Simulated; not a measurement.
# Se2Ru2Ca, r2SCAN with spin-orbit coupling: a self-consistent calculation at fixed positions

Program: an electronic-structure code (development build), plane waves with its own PAW datasets. The cell is a known structure type with other elements put in, at an estimated volume. It was generated, and needn't be a real material.

## Input

Lengths are in Å, energies in eV and positions fractional. Keys for the starting density, mixing and convergence are left out.

```yaml
crystal:
  lattice:
    - [0.0, 4.133989, 0.0]
    - [4.133989, 0.0, 0.0]
    - [2.066995, 2.066995, -5.353811]
  atoms:
    - { symbol: Se, position: [0.3643, 0.3643, 0.2714] }
    - { symbol: Se, position: [0.6357, 0.6357, 0.7286] }
    - { symbol: Ru, position: [0.75, 0.25, 0.5] }
    - { symbol: Ru, position: [0.25, 0.75, 0.5] }
    - { symbol: Ca, position: [0.0, 0.0, 0.0] }
kpoints:
  mp_grid: { grid: [5, 5, 4], shift: [0.5, 0.5, 0.5] }
magnetization:
  noncollinear: true
  spin_orbit: true
scf:
  occupations: { method: fermi_dirac }
hamiltonian:
  pseudopotentials: { kind: paw_fr }
  xc: r2scan
basis:
  ecutwfc: 500
```

## Result

- Free energy: -24541.7604 eV per cell, -4908.3521 eV per atom (its zero depends on the PAW datasets)
- Energy extrapolated to zero smearing: -24541.7200 eV per cell
- Valence electrons: 74
- k-points at the start of the run: 30
- Spin: spinor wavefunctions, with every site's spin moment under 0.01 μB

Electrons near each atom are the smooth valence density's integral over a sphere (radii in Å: Se 1.40, Ru 1.40, Ca 1.40). The spheres may overlap, only waves up to 11 Å⁻¹ are summed, and the values aren't ionic charges.

| Atom | Electrons |
|---|---|
| Se 1 | 15.57 |
| Se 2 | 15.57 |
| Ru 3 | 15.48 |
| Ru 4 | 15.48 |
| Ca 5 | 8.40 |

Long-wave Fourier components of the smooth valence density, as its integral over the cell times exp(-iG·r), in electrons:

| h k l | d, Å | Re | Im |
|---|---|---|---|
| 0 0 1 | 5.354 | -22.9 | 0.00 |
| 0 1 0 | 3.857 | -9.69 | 0.00 |
| 0 1 1 | 3.857 | -9.69 | 0.00 |
| 1 0 0 | 3.857 | -9.69 | 0.00 |
| 1 0 1 | 3.857 | -9.69 | 0.00 |
| 1 -1 0 | 2.923 | 7.80 | 0.00 |
| 1 1 1 | 2.923 | 7.80 | 0.00 |
| 0 1 2 | 2.702 | 21.9 | 0.00 |
| 0 1 -1 | 2.702 | 21.9 | 0.00 |
| 1 0 2 | 2.702 | 21.9 | 0.00 |
| 1 0 -1 | 2.702 | 21.9 | 0.00 |
| 0 0 2 | 2.677 | 2.75 | 0.00 |
| 1 1 2 | 2.566 | 18.8 | 0.00 |
| 1 -1 1 | 2.566 | 18.8 | 0.00 |

This state isn't known to be the ground state.
